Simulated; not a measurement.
# TmBiPd, a composed functional: a self-consistent calculation at fixed positions

Program: an electronic-structure code (development build), plane waves with its own PAW datasets. The cell is a known structure type with other elements put in, at an estimated volume. It was generated, and needn't be a real material.

## Input

Lengths are in Å, energies in eV and positions fractional. Keys for the starting density, mixing and convergence are left out.

```yaml
crystal:
  lattice:
    - [0.0, 3.34670153, 3.34670153]
    - [3.34670153, 0.0, 3.34670153]
    - [3.34670153, 3.34670153, 0.0]
  atoms:
    - { symbol: Tm, position: [0.25, 0.25, 0.25], spin: 1.4 }
    - { symbol: Bi, position: [0.5, 0.5, 0.5], spin: 0.0 }
    - { symbol: Pd, position: [0.0, 0.0, 0.0], spin: 0.7 }
  symmetry: { detect: false, time_reversal: true }
kpoints:
  mp_grid: { grid: [3, 3, 3], shift: [0, 0, 0] }
magnetization:
  spin_polarized: true
scf:
  occupations: { method: cold, width: 0.2582 }
hamiltonian:
  pseudopotentials: { kind: paw }
  xc:
    exchange: pbe
    correlation: pbe
    exx: { coeff: 0.389, omega: 0.246 }
basis:
  ecutwfc: 420
```

## Result

The hybrid ran on the mesh above. Its free energy and density were then corrected to a 5×5×5 mesh, by adding the change that a PBE run showed between the two meshes.

- Free energy: -32291.2494 eV per cell, -10763.7498 eV per atom (its zero depends on the PAW datasets)
- Valence electrons: 56
- k-points at the start of the run: 14
- Spin: collinear
- Total spin moment of the cell: about 1.9 μB

Electrons near each atom are the smooth valence density's integral over a sphere (radii in Å: Tm 1.40, Bi 1.40, Pd 1.40). The spheres may overlap, only waves up to 11 Å⁻¹ are summed, and the values aren't ionic charges. The spin moments are the program's own, from other spheres that don't overlap.

| Atom | Electrons | Spin moment, μB |
|---|---|---|
| Tm 1 | 20.77 | 2.02 |
| Bi 2 | 13.14 | 0.02 |
| Pd 3 | 17.30 | 0.02 |

Long-wave Fourier components of the smooth valence density, as its integral over the cell times exp(-iG·r), in electrons:

| h k l | d, Å | Re | Im |
|---|---|---|---|
| 0 0 1 | 3.864 | 3.79 | -17.6 |
| 0 1 0 | 3.864 | 3.79 | -17.6 |
| 1 0 0 | 3.864 | 3.79 | -17.6 |
| 1 1 1 | 3.864 | 3.79 | 17.6 |
| 0 1 1 | 3.347 | 5.07 | 0.00 |
| 1 0 1 | 3.347 | 5.07 | 0.00 |
| 1 1 0 | 3.347 | 5.07 | 0.00 |
| 0 1 -1 | 2.366 | 28.4 | 0.00 |
| 1 0 -1 | 2.366 | 28.4 | 0.00 |
| 1 1 2 | 2.366 | 28.4 | 0.00 |
| 1 2 1 | 2.366 | 28.4 | 0.00 |
| 1 -1 0 | 2.366 | 28.4 | 0.00 |
| 2 1 1 | 2.366 | 28.4 | 0.00 |
| 0 1 2 | 2.018 | 3.21 | 11.5 |

This state isn't known to be the ground state. An open f shell has many self-consistent states, and a run often ends in a higher one.
